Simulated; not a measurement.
# Ti3Ce, a composed functional: a self-consistent calculation at fixed positions

Program: an electronic-structure code (development build), plane waves with its own PAW datasets. The cell is a known structure type with other elements put in, at an estimated volume. It was generated, and needn't be a real material.

## Input

Lengths are in Å, energies in eV and positions fractional. Keys for the starting density, mixing and convergence are left out.

```yaml
crystal:
  lattice:
    - [4.30448967, 0.0, 0.0]
    - [0.0, 4.30448967, 0.0]
    - [0.0, 0.0, 4.30448967]
  atoms:
    - { symbol: Ti, position: [0.0, 0.5, 0.5] }
    - { symbol: Ti, position: [0.5, 0.0, 0.5] }
    - { symbol: Ti, position: [0.5, 0.5, 0.0] }
    - { symbol: Ce, position: [0.0, 0.0, 0.0] }
kpoints:
  mp_grid: { grid: [4, 4, 4], shift: [0.0, 0.0, 0.0] }
magnetization:
  spin_polarized: false
scf:
  occupations: { method: fermi_dirac, width: 0.107 }
  lower_state_search: "off"
hamiltonian:
  pseudopotentials: { kind: paw }
  xc:
    exchange: { pbe: { weight: 1.0, kappa: 0.49, mu: 0.2671 } }
    correlation: { pbe: { weight: 1.0, beta: 0.0355 } }
basis:
  ecutwfc: 420
```

## Result

- Free energy: -14162.5901 eV per cell, -3540.6475 eV per atom (its zero depends on the PAW datasets)
- Energy extrapolated to zero smearing: -14162.4457 eV per cell
- Valence electrons: 48
- k-points at the start of the run: 10
- Spin: not polarised

Electrons near each atom are the smooth valence density's integral over a sphere (radii in Å: Ti 1.40, Ce 1.40). The spheres may overlap, only waves up to 11 Å⁻¹ are summed, and the values aren't ionic charges.

| Atom | Electrons |
|---|---|
| Ti 1 | 10.89 |
| Ti 2 | 10.89 |
| Ti 3 | 10.89 |
| Ce 4 | 9.68 |

Long-wave Fourier components of the smooth valence density, as its integral over the cell times exp(-iG·r), in electrons:

| h k l | d, Å | Re | Im |
|---|---|---|---|
| 0 0 1 | 4.304 | -1.86 | 0.00 |
| 0 1 0 | 4.304 | -1.86 | 0.00 |
| 1 0 0 | 4.304 | -1.86 | 0.00 |
| 0 1 1 | 3.044 | -2.68 | 0.00 |
| 0 1 -1 | 3.044 | -2.68 | 0.00 |
| 1 0 1 | 3.044 | -2.68 | 0.00 |
| 1 0 -1 | 3.044 | -2.68 | 0.00 |
| 1 1 0 | 3.044 | -2.68 | 0.00 |
| 1 -1 0 | 3.044 | -2.68 | 0.00 |
| 1 1 1 | 2.485 | 21.5 | 0.00 |
| 1 1 -1 | 2.485 | 21.5 | 0.00 |
| 1 -1 1 | 2.485 | 21.5 | 0.00 |
| 1 -1 -1 | 2.485 | 21.5 | 0.00 |
| 0 0 2 | 2.152 | 17.8 | 0.00 |

This state isn't known to be the ground state.
